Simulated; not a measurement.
# GaHGeCa, HSE06: a self-consistent calculation at fixed positions

Program: an electronic-structure code (development build), plane waves with its own PAW datasets. The cell matches entry 4124018 of the Crystallography Open Database, at 1.047 times its volume per atom.

## Input

Lengths are in Å, energies in eV and positions fractional. Keys for the starting density, mixing and convergence are left out.

```yaml
crystal:
  lattice:
    - [2.107284, 3.649919, 0.0]
    - [-2.107284, 3.649919, 0.0]
    - [0.0, 0.0, 4.873118]
  atoms:
    - { symbol: Ga, position: [0.6667, 0.6666, 0.5652] }
    - { symbol: H, position: [0.6667, 0.6666, 0.9293] }
    - { symbol: Ge, position: [0.3333, 0.3334, 0.4243] }
    - { symbol: Ca, position: [0.0, 0.0, 0.0] }
kpoints:
  mp_grid: { grid: [3, 3, 3], shift: [0, 0, 0] }
magnetization:
  spin_polarized: false
scf:
  occupations: { method: gaussian, width: 0.2947 }
hamiltonian:
  pseudopotentials: { kind: paw }
  xc: hse06
basis:
  ecutwfc: 420
```

## Result

The hybrid ran on the mesh above. Its free energy and density were then corrected to a 5×5×4 mesh, by adding the change that a PBE run showed between the two meshes.

- Free energy: -9914.6325 eV per cell, -2478.6581 eV per atom (its zero depends on the PAW datasets)
- Valence electrons: 38
- k-points at the start of the run: 10
- Spin: not polarised

Electrons near each atom are the smooth valence density's integral over a sphere (radii in Å: Ga 1.40, H 0.66, Ge 1.40, Ca 1.40). The spheres may overlap, only waves up to 11 Å⁻¹ are summed, and the values aren't ionic charges.

| Atom | Electrons |
|---|---|
| Ga 1 | 12.19 |
| H 2 | 0.68 |
| Ge 3 | 13.06 |
| Ca 4 | 8.36 |

Long-wave Fourier components of the smooth valence density, as its integral over the cell times exp(-iG·r), in electrons:

| h k l | d, Å | Re | Im |
|---|---|---|---|
| 0 0 1 | 4.873 | -12.4 | -0.71 |
| 0 1 0 | 3.650 | -4.43 | -0.01 |
| 1 1 0 | 3.650 | -4.42 | 0.01 |
| 1 0 0 | 3.650 | -4.42 | -0.01 |
| 0 1 1 | 2.921 | 6.29 | 1.04 |
| 0 1 -1 | 2.921 | 20.6 | 0.51 |
| 1 0 1 | 2.921 | 6.28 | 1.04 |
| 1 0 -1 | 2.921 | 20.6 | 0.51 |
| 1 1 1 | 2.921 | 20.6 | -0.51 |
| 1 1 -1 | 2.921 | 6.28 | -1.04 |
| 0 0 2 | 2.437 | 15.4 | 1.45 |
| 1 2 0 | 2.107 | 19.1 | 0.00 |
| 1 -1 0 | 2.107 | 19.1 | 0.00 |
| 2 1 0 | 2.107 | 19.1 | 0.00 |

This state isn't known to be the ground state.
